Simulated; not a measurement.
# K8O8, a composed functional: a self-consistent calculation at fixed positions

Program: an electronic-structure code (development build), plane waves with its own PAW datasets. The cell is a slab in vacuum. It was generated, and needn't be a real material.

## Input

Lengths are in Å, energies in eV and positions fractional. Keys for the starting density, mixing and convergence are left out.

```yaml
crystal:
  lattice:
    - [4.068511, 0.0, 0.0]
    - [0.412683, 6.045534, 0.0]
    - [0.0, 0.0, 24.084176]
  atoms:
    - { symbol: K, position: [0.829327, 0.886391, 0.110414] }
    - { symbol: K, position: [0.379363, 0.394609, 0.253807] }
    - { symbol: K, position: [0.898141, 0.894652, 0.4] }
    - { symbol: K, position: [0.406835, 0.415219, 0.545144] }
    - { symbol: K, position: [0.385499, 0.362421, 0.112554] }
    - { symbol: K, position: [0.899491, 0.887928, 0.253568] }
    - { symbol: K, position: [0.393627, 0.407409, 0.402492] }
    - { symbol: K, position: [0.863204, 0.913361, 0.543434] }
    - { symbol: O, position: [0.863215, 0.492636, 0.033923] }
    - { symbol: O, position: [0.380121, 0.020831, 0.181436] }
    - { symbol: O, position: [0.913722, 0.530862, 0.323593] }
    - { symbol: O, position: [0.418485, 0.023267, 0.472709] }
    - { symbol: O, position: [0.897146, 0.266915, 0.042283] }
    - { symbol: O, position: [0.421676, 0.758401, 0.182536] }
    - { symbol: O, position: [0.888961, 0.277896, 0.329547] }
    - { symbol: O, position: [0.394434, 0.802884, 0.466011] }
kpoints:
  mp_grid: { grid: [5, 3, 1], shift: [0.5, 0.5, 0.0] }
magnetization:
  spin_polarized: false
scf:
  occupations: { method: fermi_dirac }
  lower_state_search: "off"
hamiltonian:
  pseudopotentials: { kind: paw }
  xc: { exchange: r2scan, correlation: pbe }
basis:
  ecutwfc: 500
```

## Result

- Free energy: -16881.7207 eV per cell, -1055.1075 eV per atom (its zero depends on the PAW datasets)
- Energy extrapolated to zero smearing: -16881.5961 eV per cell
- Valence electrons: 120
- k-points at the start of the run: 8
- Spin: not polarised

Electrons near each atom are the smooth valence density's integral over a sphere (radii in Å: K 1.40, O 0.95). The spheres may overlap, only waves up to 11 Å⁻¹ are summed, and the values aren't ionic charges.

| Atom | Electrons |
|---|---|
| K 1 | 7.86 |
| K 2 | 7.86 |
| K 3 | 7.88 |
| K 4 | 7.84 |
| K 5 | 7.86 |
| K 6 | 7.86 |
| K 7 | 7.85 |
| K 8 | 7.87 |
| O 9 | 5.66 |
| O 10 | 5.57 |
| O 11 | 5.60 |
| O 12 | 5.86 |
| O 13 | 5.69 |
| O 14 | 5.57 |
| O 15 | 5.59 |
| O 16 | 5.86 |

Long-wave Fourier components of the smooth valence density, as the integral over the cell of the density times exp(-iG·r), in electrons:

| h k l | d, Å | Re | Im |
|---|---|---|---|
| 0 0 1 | 24.084 | -18.9 | -61.3 |
| 0 0 2 | 12.042 | 12.8 | -8.87 |
| 0 0 3 | 8.028 | -13.8 | -10.5 |
| 0 1 0 | 6.045 | 0.77 | -0.90 |
| 0 0 4 | 6.021 | 4.86 | -11.0 |
| 0 1 1 | 5.864 | -6.77 | -6.64 |
| 0 1 -1 | 5.864 | -7.04 | -6.99 |
| 0 1 2 | 5.403 | 2.98 | -7.38 |
| 0 1 -2 | 5.403 | 0.20 | 3.47 |
| 0 1 3 | 4.829 | -26.0 | -16.2 |
| 0 1 -3 | 4.829 | -20.3 | -15.5 |
| 0 0 5 | 4.817 | -3.58 | -0.72 |
| 0 1 4 | 4.266 | -14.5 | 21.9 |
| 0 1 -4 | 4.266 | 18.7 | -17.8 |

This state isn't known to be the ground state.
